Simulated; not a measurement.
# K2Au2S2, PBEsol: a self-consistent calculation at fixed positions

Program: an electronic-structure code (development build), plane waves with its own PAW datasets. The cell is a known structure type with other elements put in, at an estimated volume, with no exact symmetry. It was generated, and needn't be a real material.

## Input

Lengths are in Å, energies in eV and positions fractional. Keys for the starting density, mixing and convergence are left out.

```yaml
crystal:
  lattice:
    - [3.05520939, 3.80313956, 0.08238242]
    - [3.00063671, -3.75931456, 0.02413261]
    - [-0.11016449, -0.04838088, -6.41674602]
  atoms:
    - { symbol: K, position: [0.36473, 0.649231, 0.754974] }
    - { symbol: K, position: [0.636747, 0.424559, 0.245136] }
    - { symbol: Au, position: [0.991056, 0.961556, 0.995331] }
    - { symbol: Au, position: [0.024909, 0.013977, 0.502294] }
    - { symbol: S, position: [0.821221, 0.206956, 0.751306] }
    - { symbol: S, position: [0.216349, 0.808904, 0.258062] }
kpoints:
  mp_grid: { grid: [4, 4, 3], shift: [0.5, 0.5, 0.0] }
magnetization:
  spin_polarized: false
scf:
  occupations: { method: fermi_dirac }
  lower_state_search: "off"
hamiltonian:
  pseudopotentials: { kind: paw }
  xc: pbesol
basis:
  ecutwfc: 420
```

## Result

- Free energy: -30819.8120 eV per cell, -5136.6353 eV per atom (its zero depends on the PAW datasets)
- Energy extrapolated to zero smearing: -30819.8120 eV per cell
- Valence electrons: 68
- k-points at the start of the run: 24
- Spin: not polarised

Electrons near each atom are the smooth valence density's integral over a sphere (radii in Å: K 1.40, Au 1.40, S 1.32). The spheres may overlap, only waves up to 11 Å⁻¹ are summed, and the values aren't ionic charges.

| Atom | Electrons |
|---|---|
| K 1 | 7.89 |
| K 2 | 7.87 |
| Au 3 | 18.17 |
| Au 4 | 18.18 |
| S 5 | 5.66 |
| S 6 | 5.73 |

Long-wave Fourier components of the smooth valence density, as the integral over the cell of the density times exp(-iG·r), in electrons:

| h k l | d, Å | Re | Im |
|---|---|---|---|
| 0 0 1 | 6.413 | 0.24 | 0.75 |
| 1 0 0 | 4.758 | 24.7 | -1.84 |
| 0 1 0 | 4.693 | 23.0 | 4.58 |
| 1 0 -1 | 3.890 | -2.37 | 1.81 |
| 0 1 -1 | 3.820 | 0.11 | 2.38 |
| 1 -1 0 | 3.781 | 21.7 | -3.08 |
| 1 0 1 | 3.756 | 2.20 | 4.52 |
| 0 1 1 | 3.756 | -1.54 | 6.45 |
| 1 -1 -1 | 3.278 | 14.0 | 0.31 |
| 1 -1 1 | 3.236 | -14.0 | -3.00 |
| 0 0 2 | 3.207 | 8.03 | 0.74 |
| 1 1 0 | 3.026 | 37.3 | -2.56 |
| 1 1 -1 | 2.774 | 1.37 | 4.94 |
| 1 0 -2 | 2.705 | 25.2 | -1.32 |

This state isn't known to be the ground state.
